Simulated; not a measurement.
# CrCoAlGe, PBE: a self-consistent calculation at fixed positions

Program: an electronic-structure code (development build), plane waves with its own PAW datasets. The cell is a known structure type with other elements put in, at an estimated volume. It was generated, and needn't be a real material.

## Input

Lengths are in Å, energies in eV and positions fractional. Keys for the starting density, mixing and convergence are left out.

```yaml
crystal:
  lattice:
    - [3.77323183, 0.0, 0.0]
    - [0.0, 3.77323183, 0.0]
    - [0.0, 0.0, 3.77323183]
  atoms:
    - { symbol: Cr, position: [0.0, 0.0, 0.0], spin: 2.66, spin_axis: [-0.30362, 0.56797, 0.765] }
    - { symbol: Co, position: [0.0, 0.5, 0.5], spin: 2.66, spin_axis: [0.60647, 0.15383, 0.78008] }
    - { symbol: Al, position: [0.5, 0.0, 0.5] }
    - { symbol: Ge, position: [0.5, 0.5, 0.0] }
kpoints:
  mp_grid: { grid: [5, 5, 5], shift: [0.5, 0.5, 0.5] }
magnetization:
  noncollinear: true
  spin_orbit: false
scf:
  occupations: { method: fermi_dirac, width: 0.0685 }
hamiltonian:
  pseudopotentials: { kind: paw }
  xc: pbe
basis:
  ecutwfc: 420
```

## Result

The moments were held by a constraint that the input above leaves out: spin_locking {"lock_directions": true}.

- Free energy: -13336.6892 eV per cell, -3334.1723 eV per atom (its zero depends on the PAW datasets)
- Energy extrapolated to zero smearing: -13336.6612 eV per cell
- Valence electrons: 48
- k-points at the start of the run: 27
- Spin: spinor wavefunctions
- Total spin moment of the cell: about (-0.4, 1.4, 2.2) μB

Electrons near each atom are the smooth valence density's integral over a sphere (radii in Å: Cr 1.40, Co 1.39, Al 1.40, Ge 1.40). The spheres may overlap, only waves up to 11 Å⁻¹ are summed, and the values aren't ionic charges. The spin moments are the program's own, under a smooth weight round each atom that overlaps its neighbours', so an atom can show some of a neighbour's spin and they needn't add up to the total.

| Atom | Electrons | Spin moment (x, y, z), μB |
|---|---|---|
| Cr 1 | 13.51 | -0.65, 1.23, 1.65 |
| Co 2 | 16.82 | 0.30, 0.09, 0.42 |
| Al 3 | 2.44 | 0.00, 0.00, -0.01 |
| Ge 4 | 13.27 | 0.00, -0.01, -0.02 |

Long-wave Fourier components of the smooth valence density, as its integral over the cell times exp(-iG·r), in electrons:

| h k l | d, Å | Re | Im |
|---|---|---|---|
| 0 0 1 | 3.773 | 6.51 | 0.00 |
| 0 1 0 | 3.773 | -13.0 | 0.00 |
| 1 0 0 | 3.773 | 12.8 | 0.00 |
| 0 1 1 | 2.668 | 11.2 | 0.00 |
| 0 1 -1 | 2.668 | 11.2 | 0.00 |
| 1 0 1 | 2.668 | -12.0 | 0.00 |
| 1 0 -1 | 2.668 | -12.0 | 0.00 |
| 1 1 0 | 2.668 | 5.57 | 0.00 |
| 1 -1 0 | 2.668 | 5.57 | 0.00 |
| 1 1 1 | 2.179 | 25.1 | 0.00 |
| 1 1 -1 | 2.179 | 25.1 | 0.00 |
| 1 -1 1 | 2.179 | 25.1 | 0.00 |
| 1 -1 -1 | 2.179 | 25.1 | 0.00 |
| 0 0 2 | 1.887 | 22.0 | 0.00 |
